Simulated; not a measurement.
# Ru4Se8, PBE: a self-consistent calculation at fixed positions

Program: an electronic-structure code (development build), plane waves with its own PAW datasets. The cell is a known structure type with other elements put in, then strained and with its atoms displaced. It was generated, and needn't be a real material.

## Input

Lengths are in Å, energies in eV and positions fractional. Keys for the starting density, mixing and convergence are left out.

```yaml
crystal:
  lattice:
    - [5.97622, -0.005438, 0.010086]
    - [-0.005438, 5.989137, -0.021682]
    - [0.010086, -0.021682, 6.024687]
  atoms:
    - { symbol: Ru, position: [0.959791, 0.996174, 0.022466] }
    - { symbol: Ru, position: [0.521664, 0.002184, 0.496549] }
    - { symbol: Ru, position: [0.489854, 0.500624, 0.02241] }
    - { symbol: Ru, position: [0.006512, 0.507052, 0.517814] }
    - { symbol: Se, position: [0.361997, 0.389598, 0.391439] }
    - { symbol: Se, position: [0.096121, 0.611985, 0.861272] }
    - { symbol: Se, position: [0.871101, 0.104451, 0.610333] }
    - { symbol: Se, position: [0.587584, 0.870305, 0.129968] }
    - { symbol: Se, position: [0.629126, 0.648954, 0.601787] }
    - { symbol: Se, position: [0.929832, 0.395048, 0.142728] }
    - { symbol: Se, position: [0.123792, 0.878539, 0.39115] }
    - { symbol: Se, position: [0.405179, 0.119754, 0.881589] }
kpoints:
  mp_grid: { grid: [3, 3, 3], shift: [0.5, 0.5, 0.0] }
magnetization:
  spin_polarized: false
scf:
  occupations: { method: fermi_dirac }
  lower_state_search: "off"
hamiltonian:
  pseudopotentials: { kind: paw }
  xc: pbe
basis:
  ecutwfc: 420
```

## Result

- Free energy: -67269.4173 eV per cell, -5605.7848 eV per atom (its zero depends on the PAW datasets)
- Energy extrapolated to zero smearing: -67269.4047 eV per cell
- Valence electrons: 192
- k-points at the start of the run: 14
- Spin: not polarised

Electrons near each atom are the smooth valence density's integral over a sphere (radii in Å: Ru 1.40, Se 1.40). The spheres may overlap, only waves up to 11 Å⁻¹ are summed, and the values aren't ionic charges.

| Atom | Electrons |
|---|---|
| Ru 1 | 15.15 |
| Ru 2 | 15.62 |
| Ru 3 | 15.19 |
| Ru 4 | 15.67 |
| Se 5 | 15.26 |
| Se 6 | 15.38 |
| Se 7 | 15.31 |
| Se 8 | 15.44 |
| Se 9 | 15.25 |
| Se 10 | 15.24 |
| Se 11 | 15.21 |
| Se 12 | 15.16 |

Long-wave Fourier components of the smooth valence density, as its integral over the cell times exp(-iG·r), in electrons:

| h k l | d, Å | Re | Im |
|---|---|---|---|
| 0 0 1 | 6.024 | -6.32 | -4.01 |
| 0 1 0 | 5.989 | 0.23 | 5.43 |
| 1 0 0 | 5.976 | 1.29 | 1.20 |
| 0 1 -1 | 4.263 | -0.51 | -3.53 |
| 1 0 1 | 4.250 | -5.28 | 0.37 |
| 1 0 -1 | 4.236 | 1.26 | -2.25 |
| 1 -1 0 | 4.234 | -3.89 | 10.4 |
| 0 1 1 | 4.232 | -1.53 | -1.40 |
| 1 1 0 | 4.226 | -11.1 | 8.55 |
| 1 -1 1 | 3.476 | 10.1 | -4.29 |
| 1 1 -1 | 3.464 | 11.3 | 3.07 |
| 1 1 1 | 3.456 | -2.26 | -3.15 |
| 1 -1 -1 | 3.452 | -0.04 | 3.26 |
| 0 0 2 | 3.012 | 43.3 | -6.93 |

This state isn't known to be the ground state.
